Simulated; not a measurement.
# Cr2CaTeO6, a composed functional: a self-consistent calculation at fixed positions

Program: an electronic-structure code (development build), plane waves with its own PAW datasets. The cell is a slab in vacuum. It was generated, and needn't be a real material.

## Input

Lengths are in Å, energies in eV and positions fractional. Keys for the starting density, mixing and convergence are left out.

```yaml
crystal:
  lattice:
    - [5.380634, 0.0, 0.0]
    - [2.626009, -4.722592, 0.0]
    - [0.0, 0.0, 14.095335]
  atoms:
    - { symbol: Cr, position: [0.301092, 0.297647, 0.038541], spin: 3.0 }
    - { symbol: Cr, position: [0.975815, 0.949104, 0.191287], spin: 3.0 }
    - { symbol: Ca, position: [0.293821, 0.296801, 0.26778], spin: 0.0 }
    - { symbol: Te, position: [0.632482, 0.619666, 0.114828], spin: 0.0 }
    - { symbol: O, position: [0.782561, 0.314913, 0.041047], spin: 0.0 }
    - { symbol: O, position: [0.479072, 0.465464, 0.185736], spin: 0.0 }
    - { symbol: O, position: [0.471736, 0.936024, 0.186607], spin: 0.0 }
    - { symbol: O, position: [0.795376, 0.765687, 0.045311], spin: 0.0 }
    - { symbol: O, position: [0.314499, 0.777607, 0.044725], spin: 0.0 }
    - { symbol: O, position: [0.946282, 0.464338, 0.192245], spin: 0.0 }
kpoints:
  mp_grid: { grid: [4, 4, 1], shift: [0.0, 0.5, 0.0] }
magnetization:
  spin_polarized: true
scf:
  occupations: { method: fermi_dirac }
hamiltonian:
  pseudopotentials: { kind: paw }
  xc: { exchange: r2scan, correlation: pbe }
basis:
  ecutwfc: 500
```

## Result

- Free energy: -18983.7189 eV per cell, -1898.3719 eV per atom (its zero depends on the PAW datasets)
- Energy extrapolated to zero smearing: -18983.6465 eV per cell
- Valence electrons: 90
- k-points at the start of the run: 8
- Spin: collinear
- Total spin moment of the cell: about 8.0 μB

Electrons near each atom are the smooth valence density's integral over a sphere (radii in Å: Cr 1.40, Ca 1.40, Te 1.40, O 0.95). The spheres may overlap, only waves up to 11 Å⁻¹ are summed, and the values aren't ionic charges. The spin moments are the program's own, from other spheres that don't overlap.

| Atom | Electrons | Spin moment, μB |
|---|---|---|
| Cr 1 | 12.38 | 3.78 |
| Cr 2 | 12.55 | 3.88 |
| Ca 3 | 9.17 | 0.01 |
| Te 4 | 17.28 | 0.00 |
| O 5 | 5.79 | -0.22 |
| O 6 | 5.98 | -0.01 |
| O 7 | 5.90 | -0.04 |
| O 8 | 5.84 | -0.18 |
| O 9 | 5.78 | -0.23 |
| O 10 | 5.91 | -0.01 |

Long-wave Fourier components of the smooth valence density, as its integral over the cell times exp(-iG·r), in electrons:

| h k l | d, Å | Re | Im |
|---|---|---|---|
| 0 0 1 | 14.095 | 53.0 | -57.1 |
| 0 0 2 | 7.048 | -2.53 | -47.8 |
| 0 1 0 | 4.723 | -9.78 | -0.44 |
| 1 0 0 | 4.702 | -7.51 | -1.45 |
| 0 0 3 | 4.698 | -10.0 | -10.5 |
| 1 1 0 | 4.648 | -5.42 | -4.42 |
| 0 1 1 | 4.478 | -7.68 | 7.17 |
| 0 1 -1 | 4.478 | -8.80 | -0.81 |
| 1 0 1 | 4.461 | -7.63 | 5.62 |
| 1 0 -1 | 4.461 | -6.34 | 0.31 |
| 1 1 1 | 4.414 | -4.46 | -4.53 |
| 1 1 -1 | 4.414 | 0.14 | -8.29 |
| 0 1 2 | 3.923 | 3.32 | 6.78 |
| 0 1 -2 | 3.923 | -15.2 | -5.38 |

This state isn't known to be the ground state.
